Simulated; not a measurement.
# F6Cr2Sr2, PBE: a self-consistent calculation at fixed positions

Program: an electronic-structure code (development build), plane waves with its own PAW datasets. The cell is a known structure type with other elements put in, then strained and with its atoms displaced. It was generated, and needn't be a real material.

## Input

Lengths are in Å, energies in eV and positions fractional. Keys for the starting density, mixing and convergence are left out.

```yaml
crystal:
  lattice:
    - [-0.497359, 5.715171, -0.067755]
    - [2.767838, 2.753207, 4.215895]
    - [2.758346, 2.852375, -4.277201]
  atoms:
    - { symbol: F, position: [0.948207, 0.228242, 0.244152] }
    - { symbol: F, position: [0.0631, 0.745627, 0.734807] }
    - { symbol: F, position: [0.542645, 0.229633, 0.732879] }
    - { symbol: F, position: [0.486711, 0.77154, 0.222827] }
    - { symbol: F, position: [0.461689, 0.284447, 0.271784] }
    - { symbol: F, position: [0.556114, 0.723987, 0.717807] }
    - { symbol: Cr, position: [0.513089, 0.480047, 0.4905] }
    - { symbol: Sr, position: [0.942178, 0.273512, 0.801156] }
    - { symbol: Sr, position: [0.013495, 0.734385, 0.23226] }
    - { symbol: Cr, position: [0.522418, 0.991047, 0.004697] }
kpoints:
  mp_grid: { grid: [4, 4, 4], shift: [0.0, 0.5, 0.0] }
magnetization:
  spin_polarized: false
scf:
  occupations: { method: fermi_dirac }
  lower_state_search: "off"
hamiltonian:
  pseudopotentials: { kind: paw }
  xc: pbe
basis:
  ecutwfc: 420
```

## Result

- Free energy: -18696.5186 eV per cell, -1869.6519 eV per atom (its zero depends on the PAW datasets)
- Energy extrapolated to zero smearing: -18696.2740 eV per cell
- Valence electrons: 90
- k-points at the start of the run: 32
- Spin: not polarised

Electrons near each atom are the smooth valence density's integral over a sphere (radii in Å: F 0.96, Cr 1.40, Sr 1.40). The spheres may overlap, only waves up to 11 Å⁻¹ are summed, and the values aren't ionic charges.

| Atom | Electrons |
|---|---|
| F 1 | 6.72 |
| F 2 | 6.71 |
| F 3 | 6.70 |
| F 4 | 6.74 |
| F 5 | 6.77 |
| F 6 | 6.72 |
| Cr 7 | 14.04 |
| Sr 8 | 7.98 |
| Sr 9 | 7.96 |
| Cr 10 | 13.67 |

Long-wave Fourier components of the smooth valence density, as its integral over the cell times exp(-iG·r), in electrons:

| h k l | d, Å | Re | Im |
|---|---|---|---|
| 0 0 1 | 4.896 | 0.98 | -1.39 |
| 0 1 0 | 4.895 | -1.63 | -0.67 |
| 1 0 1 | 4.787 | 0.03 | 1.76 |
| 1 1 0 | 4.684 | 5.71 | 1.95 |
| 1 0 0 | 4.366 | -22.5 | 5.74 |
| 0 1 -1 | 4.246 | 22.5 | 1.87 |
| 1 1 1 | 3.931 | -21.1 | -2.12 |
| 1 -1 1 | 3.071 | -17.6 | 2.96 |
| 1 1 -1 | 3.017 | -17.4 | -2.78 |
| 0 1 1 | 2.996 | 17.2 | 0.62 |
| 1 0 2 | 2.908 | -16.3 | 3.19 |
| 1 2 0 | 2.861 | -15.2 | -5.47 |
| 2 1 1 | 2.852 | 18.6 | -0.84 |
| 1 -1 0 | 2.646 | -3.92 | -0.02 |

This state isn't known to be the ground state.
